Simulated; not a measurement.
# VB2, a composed functional: a self-consistent calculation at fixed positions

Program: an electronic-structure code (development build), plane waves with its own PAW datasets. The cell matches entry 2107290 of the Crystallography Open Database, at 1.033 times its volume per atom.

## Input

Lengths are in Å, energies in eV and positions fractional. Keys for the starting density, mixing and convergence are left out.

```yaml
crystal:
  lattice:
    - [3.03059457, 0.0, 0.0]
    - [-1.51529729, 2.62456749, 0.0]
    - [0.0, 0.0, 3.08953431]
  atoms:
    - { symbol: V, position: [0.0, 0.0, 0.0], spin: 2.0 }
    - { symbol: B, position: [0.33333, 0.66666, 0.5], spin: 0.0 }
    - { symbol: B, position: [0.66667, 0.33333, 0.5], spin: 0.0 }
kpoints:
  mp_grid: { grid: [7, 7, 6], shift: [0, 0, 0] }
magnetization:
  spin_polarized: true
scf:
  occupations: { method: fermi_dirac }
hamiltonian:
  pseudopotentials: { kind: paw }
  xc: { exchange: pbe, correlation: pbe, exx: { coeff: 0.369 } }
basis:
  ecutwfc: 420
```

## Result

- Free energy: -3225.3707 eV per cell, -1075.1236 eV per atom (its zero depends on the PAW datasets)
- Energy extrapolated to zero smearing: -3225.3693 eV per cell
- Valence electrons: 19
- k-points at the start of the run: 32
- Spin: collinear
- Total spin moment of the cell: about 0.8 μB

Electrons near each atom are the smooth valence density's integral over a sphere (radii in Å: V 1.40, B 1.15). The spheres may overlap, only waves up to 11 Å⁻¹ are summed, and the values aren't ionic charges. The spin moments are the program's own, from other spheres that don't overlap.

| Atom | Electrons | Spin moment, μB |
|---|---|---|
| V 1 | 12.66 | 0.74 |
| B 2 | 3.47 | 0.00 |
| B 3 | 3.47 | 0.00 |

Long-wave Fourier components of the smooth valence density, as its integral over the cell times exp(-iG·r), in electrons:

| h k l | d, Å | Re | Im |
|---|---|---|---|
| 0 0 1 | 3.090 | 5.53 | 0.00 |
| 1 0 0 | 2.625 | 6.32 | 0.00 |
| 1 -1 0 | 2.625 | 6.32 | 0.00 |
| 0 1 0 | 2.625 | 6.32 | 0.00 |
| 1 0 1 | 2.000 | 6.13 | 0.00 |
| 1 0 -1 | 2.000 | 6.13 | 0.00 |
| 1 -1 1 | 2.000 | 6.13 | 0.00 |
| 1 -1 -1 | 2.000 | 6.13 | 0.00 |
| 0 1 1 | 2.000 | 6.13 | 0.00 |
| 0 1 -1 | 2.000 | 6.13 | 0.00 |
| 0 0 2 | 1.545 | 4.05 | 0.00 |
| 2 -1 0 | 1.515 | 3.93 | 0.00 |
| 1 1 0 | 1.515 | 3.93 | 0.00 |
| 1 -2 0 | 1.515 | 3.93 | 0.00 |

This state isn't known to be the ground state.
